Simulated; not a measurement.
# BaSnAg2S4, r2SCAN: a self-consistent calculation at fixed positions

Program: an electronic-structure code (development build), plane waves with its own PAW datasets. The cell is a crystal's, with a point defect. It was generated, and needn't be a real material.

## Input

Lengths are in Å, energies in eV and positions fractional. Keys for the starting density, mixing and convergence are left out.

```yaml
crystal:
  lattice:
    - [-3.540676, 4.083711, 3.433061]
    - [3.574189, -4.065506, 3.446349]
    - [3.529393, 4.0556, -3.411501]
  atoms:
    - { symbol: Ba, position: [0.003678, 0.004394, 0.016449] }
    - { symbol: Sn, position: [0.490643, 0.000487, 0.496605] }
    - { symbol: Ag, position: [0.194188, 0.457002, 0.690948] }
    - { symbol: S, position: [0.838549, 0.527799, 0.317606] }
    - { symbol: S, position: [0.537205, 0.377086, 0.516376] }
    - { symbol: S, position: [0.843163, 0.984998, 0.434709] }
    - { symbol: S, position: [0.449185, 0.960591, 0.874313] }
    - { symbol: Ag, position: [0.123265, 0.600443, 0.138526] }
kpoints:
  mp_grid: { grid: [4, 4, 4], shift: [0.5, 0.5, 0.5] }
magnetization:
  spin_polarized: false
scf:
  occupations: { method: methfessel_paxton, width: 0.1085 }
  lower_state_search: "off"
hamiltonian:
  pseudopotentials: { kind: paw }
  xc: r2scan
basis:
  ecutwfc: 500
```

## Result

- Free energy: -30836.5403 eV per cell, -3854.5675 eV per atom (its zero depends on the PAW datasets)
- Energy extrapolated to zero smearing: -30836.5396 eV per cell
- Valence electrons: 86
- k-points at the start of the run: 32
- Spin: not polarised

Electrons near each atom are the smooth valence density's integral over a sphere (radii in Å: Ba 1.40, Sn 1.40, Ag 1.40, S 1.32). The spheres may overlap, only waves up to 11 Å⁻¹ are summed, and the values aren't ionic charges.

| Atom | Electrons |
|---|---|
| Ba 1 | 7.33 |
| Sn 2 | 12.52 |
| Ag 3 | 18.04 |
| S 4 | 5.19 |
| S 5 | 5.39 |
| S 6 | 5.36 |
| S 7 | 5.26 |
| Ag 8 | 18.31 |

Long-wave Fourier components of the smooth valence density, as the integral over the cell of the density times exp(-iG·r), in electrons:

| h k l | d, Å | Re | Im |
|---|---|---|---|
| 1 -1 0 | 5.359 | -23.3 | 13.1 |
| 0 0 1 | 5.344 | -7.63 | -0.48 |
| 1 0 0 | 5.268 | 8.75 | -20.3 |
| 0 1 -1 | 5.240 | -15.2 | 11.3 |
| 0 1 0 | 4.966 | -9.96 | 4.23 |
| 1 0 -1 | 4.918 | 9.23 | 2.43 |
| 1 -1 1 | 4.070 | -14.1 | 6.08 |
| 1 -1 -1 | 3.552 | 12.3 | -9.17 |
| 1 1 -1 | 3.439 | 9.60 | 6.80 |
| 1 0 1 | 3.151 | 23.2 | -12.6 |
| 1 -2 1 | 3.145 | 35.1 | -10.7 |
| 2 -1 0 | 3.144 | 18.3 | 21.1 |
| 0 1 -2 | 3.126 | 21.1 | -22.6 |
| 1 -2 0 | 2.953 | 4.35 | 0.61 |

This state isn't known to be the ground state.
